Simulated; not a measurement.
# Si4Yb2Fe8, r2SCAN: a self-consistent calculation at fixed positions

Program: an electronic-structure code (development build), plane waves with its own PAW datasets. The cell is a known structure type with other elements put in, then strained and with its atoms displaced. It was generated, and needn't be a real material.

## Input

Lengths are in Å, energies in eV and positions fractional. Keys for the starting density, mixing and convergence are left out.

```yaml
crystal:
  lattice:
    - [7.087391, 0.023207, 0.04918]
    - [0.023207, 7.449063, -0.078721]
    - [0.026376, -0.042219, 3.805478]
  atoms:
    - { symbol: Si, position: [0.246526, 0.79964, 0.048467] }
    - { symbol: Si, position: [0.70357, 0.736669, 0.512073] }
    - { symbol: Si, position: [0.758523, 0.222646, 0.02806] }
    - { symbol: Si, position: [0.306251, 0.277762, 0.463509] }
    - { symbol: Yb, position: [0.97592, 0.952212, 0.471695] }
    - { symbol: Yb, position: [0.513608, 0.499845, 0.008484] }
    - { symbol: Fe, position: [0.096085, 0.324274, 0.014323] }
    - { symbol: Fe, position: [0.139793, 0.599869, 0.469474] }
    - { symbol: Fe, position: [0.907978, 0.668958, 0.0117] }
    - { symbol: Fe, position: [0.878206, 0.41409, 0.509087] }
    - { symbol: Fe, position: [0.589421, 0.144461, 0.526442] }
    - { symbol: Fe, position: [0.630858, 0.909463, 0.007777] }
    - { symbol: Fe, position: [0.400107, 0.869336, 0.458965] }
    - { symbol: Fe, position: [0.352179, 0.127513, 0.944944] }
kpoints:
  mp_grid: { grid: [3, 3, 5], shift: [0.5, 0.0, 0.0] }
magnetization:
  spin_polarized: false
scf:
  occupations: { method: fermi_dirac }
  lower_state_search: standard
hamiltonian:
  pseudopotentials: { kind: paw }
  xc: r2scan
basis:
  ecutwfc: 500
```

## Result

- Free energy: -66051.0640 eV per cell, -4717.9331 eV per atom (its zero depends on the PAW datasets)
- Energy extrapolated to zero smearing: -66050.6414 eV per cell
- Valence electrons: 192
- k-points at the start of the run: 23
- Spin: not polarised

Electrons near each atom are the smooth valence density's integral over a sphere (radii in Å: Si 1.40, Yb 1.40, Fe 1.40). The spheres may overlap, only waves up to 11 Å⁻¹ are summed, and the values aren't ionic charges.

| Atom | Electrons |
|---|---|
| Si 1 | 4.05 |
| Si 2 | 3.83 |
| Si 3 | 3.68 |
| Si 4 | 3.94 |
| Yb 5 | 22.19 |
| Yb 6 | 22.14 |
| Fe 7 | 15.85 |
| Fe 8 | 15.81 |
| Fe 9 | 15.86 |
| Fe 10 | 15.75 |
| Fe 11 | 16.21 |
| Fe 12 | 16.07 |
| Fe 13 | 16.28 |
| Fe 14 | 16.23 |

Long-wave Fourier components of the smooth valence density, as its integral over the cell times exp(-iG·r), in electrons:

| h k l | d, Å | Re | Im |
|---|---|---|---|
| 0 1 0 | 7.448 | 3.23 | 3.76 |
| 1 0 0 | 7.087 | -0.71 | 1.98 |
| 1 1 0 | 5.151 | -20.9 | 9.27 |
| 1 -1 0 | 5.117 | -11.0 | -6.95 |
| 0 0 1 | 3.804 | 0.16 | -6.79 |
| 0 2 0 | 3.724 | 23.5 | 8.95 |
| 2 0 0 | 3.543 | 41.5 | 2.71 |
| 0 1 -1 | 3.418 | -31.0 | -8.76 |
| 1 0 1 | 3.372 | -26.8 | -6.33 |
| 0 1 1 | 3.359 | -12.0 | -5.54 |
| 1 0 -1 | 3.333 | -23.3 | 5.65 |
| 1 2 0 | 3.305 | -16.2 | 17.3 |
| 1 -2 0 | 3.288 | 1.95 | -1.15 |
| 2 1 0 | 3.208 | -10.4 | 9.92 |

This state isn't known to be the ground state.
